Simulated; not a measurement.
# Sr2TiB3, HSE06: a self-consistent calculation at fixed positions

Program: an electronic-structure code (development build), plane waves with its own PAW datasets. The cell is a known structure type with other elements put in, at an estimated volume. It was generated, and needn't be a real material.

## Input

Lengths are in Å, energies in eV and positions fractional. Keys for the starting density, mixing and convergence are left out.

```yaml
crystal:
  lattice:
    - [0.0, 0.0, 3.46380648]
    - [0.0, -3.88820966, 0.0]
    - [6.30541966, 1.94410433, -1.73190274]
  atoms:
    - { symbol: Sr, position: [0.3524, 0.8524, 0.7048] }
    - { symbol: Sr, position: [0.6476, 0.1476, 0.2952] }
    - { symbol: Ti, position: [0.0, 0.5, 0.0], spin: 1.0 }
    - { symbol: B, position: [0.154, 0.654, 0.308] }
    - { symbol: B, position: [0.846, 0.346, 0.692] }
    - { symbol: B, position: [0.0, 0.0, 0.0] }
kpoints:
  mp_grid: { grid: [5, 5, 3], shift: [0, 0, 0] }
magnetization:
  spin_polarized: true
scf:
  occupations: { method: fermi_dirac, width: 0.0728 }
hamiltonian:
  pseudopotentials: { kind: paw }
  xc: hse06
basis:
  ecutwfc: 420
```

## Result

- Free energy: -10050.2342 eV per cell, -1675.0390 eV per atom (its zero depends on the PAW datasets)
- Energy extrapolated to zero smearing: -10050.2145 eV per cell
- Valence electrons: 41
- k-points at the start of the run: 38
- Spin: collinear
- Total spin moment of the cell: about 0.3 μB

Electrons near each atom are the smooth valence density's integral over a sphere (radii in Å: Sr 1.40, Ti 1.40, B 1.15). The spheres may overlap, only waves up to 11 Å⁻¹ are summed, and the values aren't ionic charges. The spin moments are the program's own, from other spheres that don't overlap.

| Atom | Electrons | Spin moment, μB |
|---|---|---|
| Sr 1 | 8.49 | -0.03 |
| Sr 2 | 8.49 | 0.02 |
| Ti 3 | 12.05 | 0.15 |
| B 4 | 2.81 | -0.28 |
| B 5 | 2.81 | 0.23 |
| B 6 | 3.09 | -0.01 |

Long-wave Fourier components of the smooth valence density, as its integral over the cell times exp(-iG·r), in electrons:

| h k l | d, Å | Re | Im |
|---|---|---|---|
| 0 0 1 | 6.305 | 6.78 | -0.01 |
| 0 1 -1 | 3.716 | -1.66 | 0.00 |
| 0 1 0 | 3.716 | -1.67 | 0.00 |
| 1 0 -1 | 3.340 | 5.23 | -0.01 |
| 1 0 0 | 3.340 | 5.23 | 0.01 |
| 0 0 2 | 3.153 | -1.75 | -0.01 |
| 0 1 -2 | 2.854 | -11.3 | -0.02 |
| 0 1 1 | 2.854 | -11.3 | 0.02 |
| 1 0 1 | 2.673 | 13.3 | 0.02 |
| 1 0 -2 | 2.673 | 13.3 | -0.02 |
| 1 1 -1 | 2.586 | -15.2 | 0.00 |
| 1 -1 0 | 2.586 | -15.2 | 0.00 |
| 1 1 0 | 2.393 | -2.61 | -0.01 |
| 1 1 -2 | 2.393 | -2.61 | 0.01 |

This state isn't known to be the ground state.
